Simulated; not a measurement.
# Cl4Nd3Rh7, r2SCAN: a self-consistent calculation at fixed positions

Program: an electronic-structure code (development build), plane waves with its own PAW datasets. The cell is a known structure type with other elements put in, at an estimated volume. It was generated, and needn't be a real material.

## Input

Lengths are in Å, energies in eV and positions fractional. Keys for the starting density, mixing and convergence are left out.

```yaml
crystal:
  lattice:
    - [0.0, 4.186405, 0.0]
    - [8.015897, -2.093202, 0.0]
    - [-1.748587, 2.093202, -7.856545]
  atoms:
    - { symbol: Cl, position: [0.3629, 0.1342, 0.4084] }
    - { symbol: Cl, position: [0.6371, 0.8658, 0.5916] }
    - { symbol: Nd, position: [0.174, 0.6627, 0.3147] }
    - { symbol: Nd, position: [0.826, 0.3373, 0.6853] }
    - { symbol: Nd, position: [0.5, 0.0, 0.0] }
    - { symbol: Rh, position: [0.1703, 0.0656, 0.725] }
    - { symbol: Rh, position: [0.8297, 0.9344, 0.275] }
    - { symbol: Rh, position: [0.37658, 0.60016, 0.847] }
    - { symbol: Rh, position: [0.62342, 0.39984, 0.153] }
    - { symbol: Rh, position: [0.01363, 0.70966, 0.6824] }
    - { symbol: Rh, position: [0.98637, 0.29034, 0.3176] }
    - { symbol: Rh, position: [0.5, 0.5, 0.5] }
    - { symbol: Cl, position: [0.1714, 0.3171, 0.9743] }
    - { symbol: Cl, position: [0.8286, 0.6829, 0.0257] }
kpoints:
  mp_grid: { grid: [5, 3, 3], shift: [0.0, 0.5, 0.0] }
magnetization:
  spin_polarized: false
scf:
  occupations: { method: fermi_dirac }
  lower_state_search: standard
hamiltonian:
  pseudopotentials: { kind: paw }
  xc: r2scan
basis:
  ecutwfc: 500
```

## Result

- Free energy: -71274.3818 eV per cell, -5091.0273 eV per atom (its zero depends on the PAW datasets)
- Energy extrapolated to zero smearing: -71273.7159 eV per cell
- Valence electrons: 189
- k-points at the start of the run: 23
- Spin: not polarised

Electrons near each atom are the smooth valence density's integral over a sphere (radii in Å: Cl 1.28, Nd 1.40, Rh 1.40). The spheres may overlap, only waves up to 11 Å⁻¹ are summed, and the values aren't ionic charges.

| Atom | Electrons |
|---|---|
| Cl 1 | 6.27 |
| Cl 2 | 6.27 |
| Nd 3 | 11.57 |
| Nd 4 | 11.57 |
| Nd 5 | 11.45 |
| Rh 6 | 16.20 |
| Rh 7 | 16.20 |
| Rh 8 | 16.28 |
| Rh 9 | 16.28 |
| Rh 10 | 16.22 |
| Rh 11 | 16.22 |
| Rh 12 | 16.22 |
| Cl 13 | 6.33 |
| Cl 14 | 6.33 |

Long-wave Fourier components of the smooth valence density, as its integral over the cell times exp(-iG·r), in electrons:

| h k l | d, Å | Re | Im |
|---|---|---|---|
| 0 0 1 | 7.856 | -11.4 | 0.00 |
| 0 1 0 | 7.824 | -17.7 | 0.00 |
| 0 1 -1 | 6.266 | 19.4 | 0.00 |
| 0 1 1 | 5.025 | -10.2 | 0.00 |
| 1 0 0 | 3.971 | 4.51 | 0.00 |
| 1 -1 1 | 3.971 | 4.51 | 0.00 |
| 0 0 2 | 3.928 | -28.6 | 0.00 |
| 0 2 0 | 3.912 | 9.62 | 0.00 |
| 1 0 1 | 3.865 | 10.1 | 0.00 |
| 1 -1 0 | 3.865 | 10.1 | 0.00 |
| 0 1 -2 | 3.863 | -9.63 | 0.00 |
| 0 2 -1 | 3.852 | -25.4 | 0.00 |
| 1 -1 2 | 3.292 | -32.4 | 0.00 |
| 1 0 -1 | 3.292 | -32.4 | 0.00 |

This state isn't known to be the ground state.
